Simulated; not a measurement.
# Si4La2, a composed functional: a self-consistent calculation at fixed positions

Program: an electronic-structure code (development build), plane waves with its own PAW datasets. The cell is disordered. It was generated, and needn't be a real material.

## Input

Lengths are in Å, energies in eV and positions fractional. Keys for the starting density, mixing and convergence are left out.

```yaml
crystal:
  lattice:
    - [4.584628, 0.139767, 0.639285]
    - [0.110245, 5.981604, -0.503616]
    - [0.201158, -0.708138, 5.179753]
  atoms:
    - { symbol: Si, position: [0.960824, 0.915894, 0.149572] }
    - { symbol: Si, position: [0.25773, 0.459778, 0.468251] }
    - { symbol: Si, position: [0.399667, 0.113831, 0.136119] }
    - { symbol: Si, position: [0.407191, 0.733325, 0.195886] }
    - { symbol: La, position: [0.718879, 0.782187, 0.652924] }
    - { symbol: La, position: [0.911501, 0.382462, 0.019127] }
kpoints:
  mp_grid: { grid: [4, 3, 4], shift: [0.0, 0.5, 0.5] }
magnetization:
  spin_polarized: false
scf:
  occupations: { method: fermi_dirac }
  lower_state_search: "off"
hamiltonian:
  pseudopotentials: { kind: paw }
  xc: { exchange: { pbe: 0.68, rpw86: 0.32 }, correlation: vwn5 }
basis:
  ecutwfc: 420
```

## Result

- Free energy: -15283.7208 eV per cell, -2547.2868 eV per atom (its zero depends on the PAW datasets)
- Energy extrapolated to zero smearing: -15283.6655 eV per cell
- Valence electrons: 38
- k-points at the start of the run: 24
- Spin: not polarised

Electrons near each atom are the smooth valence density's integral over a sphere (radii in Å: Si 1.40, La 1.40). The spheres may overlap, only waves up to 11 Å⁻¹ are summed, and the values aren't ionic charges.

| Atom | Electrons |
|---|---|
| Si 1 | 3.56 |
| Si 2 | 3.47 |
| Si 3 | 3.62 |
| Si 4 | 3.65 |
| La 5 | 8.38 |
| La 6 | 8.35 |

Long-wave Fourier components of the smooth valence density, as its integral over the cell times exp(-iG·r), in electrons:

| h k l | d, Å | Re | Im |
|---|---|---|---|
| 0 1 0 | 5.843 | -2.84 | 4.30 |
| 0 0 1 | 5.021 | 4.71 | -2.01 |
| 1 0 0 | 4.550 | 2.74 | 5.74 |
| 0 1 -1 | 4.324 | 2.87 | -6.36 |
| 1 1 0 | 3.731 | -6.78 | -3.34 |
| 1 0 1 | 3.728 | -0.84 | 0.40 |
| 1 -1 0 | 3.463 | 0.69 | 3.87 |
| 0 1 1 | 3.442 | -4.29 | -5.73 |
| 1 -1 1 | 3.305 | -8.29 | 1.44 |
| 1 0 -1 | 3.101 | 8.11 | 1.01 |
| 1 1 1 | 3.002 | 0.97 | -8.33 |
| 1 1 -1 | 2.987 | 1.92 | -1.06 |
| 0 2 0 | 2.922 | -2.64 | 5.45 |
| 0 2 -1 | 2.818 | 2.34 | 4.48 |

This state isn't known to be the ground state.
